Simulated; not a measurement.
# Ge2Ag2Ca, r2SCAN: a self-consistent calculation at fixed positions

Program: an electronic-structure code (development build), plane waves with its own PAW datasets. The cell is a crystal's, with a point defect. It was generated, and needn't be a real material.

## Input

Lengths are in Å, energies in eV and positions fractional. Keys for the starting density, mixing and convergence are left out.

```yaml
crystal:
  lattice:
    - [-0.08085, 4.194125, -0.081806]
    - [4.077284, -0.08085, -0.006005]
    - [2.005797, 2.159887, -5.465215]
  atoms:
    - { symbol: Ge, position: [0.732202, 0.237988, 0.507677] }
    - { symbol: Ag, position: [0.278398, 0.787733, 0.485821] }
    - { symbol: Ge, position: [0.396009, 0.370268, 0.229016] }
    - { symbol: Ag, position: [0.583671, 0.587327, 0.78908] }
    - { symbol: Ca, position: [0.007883, 0.046988, 0.993673] }
kpoints:
  mp_grid: { grid: [5, 5, 4], shift: [0.5, 0.0, 0.0] }
magnetization:
  spin_polarized: false
scf:
  occupations: { method: fermi_dirac }
  lower_state_search: "off"
hamiltonian:
  pseudopotentials: { kind: paw }
  xc: r2scan
basis:
  ecutwfc: 500
```

## Result

- Free energy: -25635.5978 eV per cell, -5127.1196 eV per atom (its zero depends on the PAW datasets)
- Energy extrapolated to zero smearing: -25635.5703 eV per cell
- Valence electrons: 76
- k-points at the start of the run: 51
- Spin: not polarised

Electrons near each atom are the smooth valence density's integral over a sphere (radii in Å: Ge 1.40, Ag 1.40, Ca 1.40). The spheres may overlap, only waves up to 11 Å⁻¹ are summed, and the values aren't ionic charges.

| Atom | Electrons |
|---|---|
| Ge 1 | 13.11 |
| Ag 2 | 18.41 |
| Ge 3 | 13.37 |
| Ag 4 | 18.49 |
| Ca 5 | 8.47 |

Long-wave Fourier components of the smooth valence density, as its integral over the cell times exp(-iG·r), in electrons:

| h k l | d, Å | Re | Im |
|---|---|---|---|
| 0 0 1 | 5.418 | -15.1 | 3.39 |
| 1 0 1 | 3.959 | -9.39 | 0.86 |
| 1 0 0 | 3.858 | -18.6 | -3.20 |
| 0 1 1 | 3.819 | -15.3 | -9.11 |
| 0 1 0 | 3.809 | -9.34 | 1.05 |
| 1 -1 0 | 2.980 | 5.21 | -1.02 |
| 1 1 1 | 2.865 | 5.37 | 4.34 |
| 1 0 2 | 2.789 | 17.0 | -5.22 |
| 0 0 2 | 2.709 | 6.50 | 4.73 |
| 0 1 2 | 2.708 | 15.6 | -0.58 |
| 0 1 -1 | 2.698 | 9.08 | 0.37 |
| 1 0 -1 | 2.685 | 17.2 | 4.96 |
| 1 -1 1 | 2.639 | 27.2 | 5.09 |
| 1 -1 -1 | 2.584 | 30.2 | -0.87 |

This state isn't known to be the ground state.
